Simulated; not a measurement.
# La2Rh4, r2SCAN: a self-consistent calculation at fixed positions

Program: an electronic-structure code (development build), plane waves with its own PAW datasets. The cell is a known structure type with other elements put in, at an estimated volume. It was generated, and needn't be a real material.

## Input

Lengths are in Å, energies in eV and positions fractional. Keys for the starting density, mixing and convergence are left out.

```yaml
crystal:
  lattice:
    - [0.0, 3.892899, 3.892899]
    - [3.892899, 0.0, 3.892899]
    - [3.892899, 3.892899, 0.0]
  atoms:
    - { symbol: La, position: [0.0, 0.0, 0.0] }
    - { symbol: La, position: [0.25, 0.25, 0.25] }
    - { symbol: Rh, position: [0.625, 0.625, 0.625] }
    - { symbol: Rh, position: [0.125, 0.625, 0.625] }
    - { symbol: Rh, position: [0.625, 0.625, 0.125] }
    - { symbol: Rh, position: [0.625, 0.125, 0.625] }
kpoints:
  mp_grid: { grid: [4, 4, 4], shift: [0.0, 0.0, 0.0] }
magnetization:
  spin_polarized: false
scf:
  occupations: { method: fermi_dirac }
  lower_state_search: "off"
hamiltonian:
  pseudopotentials: { kind: paw }
  xc: r2scan
basis:
  ecutwfc: 500
```

## Result

- Free energy: -38194.6568 eV per cell, -6365.7761 eV per atom (its zero depends on the PAW datasets)
- Energy extrapolated to zero smearing: -38194.5848 eV per cell
- Valence electrons: 90
- k-points at the start of the run: 8
- Spin: not polarised

Electrons near each atom are the smooth valence density's integral over a sphere (radii in Å: La 1.40, Rh 1.40). The spheres may overlap, only waves up to 11 Å⁻¹ are summed, and the values aren't ionic charges.

| Atom | Electrons |
|---|---|
| La 1 | 8.29 |
| La 2 | 8.29 |
| Rh 3 | 16.27 |
| Rh 4 | 16.27 |
| Rh 5 | 16.27 |
| Rh 6 | 16.27 |

Long-wave Fourier components of the smooth valence density, as its integral over the cell times exp(-iG·r), in electrons:

| h k l | d, Å | Re | Im |
|---|---|---|---|
| 0 0 1 | 4.495 | -12.7 | 12.7 |
| 0 1 0 | 4.495 | -12.7 | 12.7 |
| 1 0 0 | 4.495 | -12.7 | 12.7 |
| 1 1 1 | 4.495 | -12.7 | -12.7 |
| 0 1 -1 | 2.753 | 6.63 | 0.00 |
| 1 0 -1 | 2.753 | 6.63 | 0.00 |
| 1 1 2 | 2.753 | 6.63 | 0.00 |
| 1 2 1 | 2.753 | 6.63 | 0.00 |
| 1 -1 0 | 2.753 | 6.63 | 0.00 |
| 2 1 1 | 2.753 | 6.63 | 0.00 |
| 0 1 2 | 2.348 | 14.2 | 14.2 |
| 0 2 1 | 2.348 | 14.2 | 14.2 |
| 1 0 2 | 2.348 | 14.2 | 14.2 |
| 1 1 -1 | 2.348 | 14.2 | -14.2 |

This state isn't known to be the ground state.
